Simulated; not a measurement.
# AsLiPd, PBE: a self-consistent calculation at fixed positions

Program: an electronic-structure code (development build), plane waves with its own PAW datasets. The cell is a known structure type with other elements put in, then strained and with its atoms displaced. It was generated, and needn't be a real material.

## Input

Lengths are in Å, energies in eV and positions fractional. Keys for the starting density, mixing and convergence are left out.

```yaml
crystal:
  lattice:
    - [-0.047614, 3.010991, 3.043048]
    - [2.92782, 0.039091, 2.956343]
    - [2.979639, 2.976105, -0.012728]
  atoms:
    - { symbol: As, position: [0.499161, 0.50792, 0.502038] }
    - { symbol: Li, position: [0.007232, 0.993977, 0.999724] }
    - { symbol: Pd, position: [0.241713, 0.269582, 0.250306] }
kpoints:
  mp_grid: { grid: [5, 5, 5], shift: [0.0, 0.0, 0.0] }
magnetization:
  spin_polarized: false
scf:
  occupations: { method: fermi_dirac }
  lower_state_search: "off"
hamiltonian:
  pseudopotentials: { kind: paw }
  xc: pbe
basis:
  ecutwfc: 420
```

## Result

- Free energy: -12035.0029 eV per cell, -4011.6676 eV per atom (its zero depends on the PAW datasets)
- Energy extrapolated to zero smearing: -12034.9674 eV per cell
- Valence electrons: 36
- k-points at the start of the run: 63
- Spin: not polarised

Electrons near each atom are the smooth valence density's integral over a sphere (radii in Å: As 1.40, Li 1.40, Pd 1.40). The spheres may overlap, only waves up to 11 Å⁻¹ are summed, and the values aren't ionic charges.

| Atom | Electrons |
|---|---|
| As 1 | 13.99 |
| Li 2 | 2.88 |
| Pd 3 | 17.38 |

Long-wave Fourier components of the smooth valence density, as its integral over the cell times exp(-iG·r), in electrons:

| h k l | d, Å | Re | Im |
|---|---|---|---|
| 1 0 0 | 3.512 | -8.29 | -13.1 |
| 0 0 1 | 3.458 | -8.92 | -12.7 |
| 1 1 1 | 3.439 | -7.91 | 13.4 |
| 0 1 0 | 3.379 | -10.3 | -11.9 |
| 1 1 0 | 3.004 | 0.21 | 0.37 |
| 0 1 1 | 2.976 | 0.27 | 0.90 |
| 1 0 1 | 2.973 | 0.22 | -0.74 |
| 1 0 -1 | 2.150 | 17.4 | 0.50 |
| 2 1 1 | 2.140 | 17.3 | -0.65 |
| 1 1 2 | 2.106 | 16.9 | -1.13 |
| 1 -1 0 | 2.101 | 16.8 | 1.66 |
| 0 1 -1 | 2.088 | 16.7 | -1.17 |
| 1 2 1 | 2.080 | 16.6 | -2.26 |
| 2 1 0 | 1.837 | -4.96 | 6.59 |

This state isn't known to be the ground state.
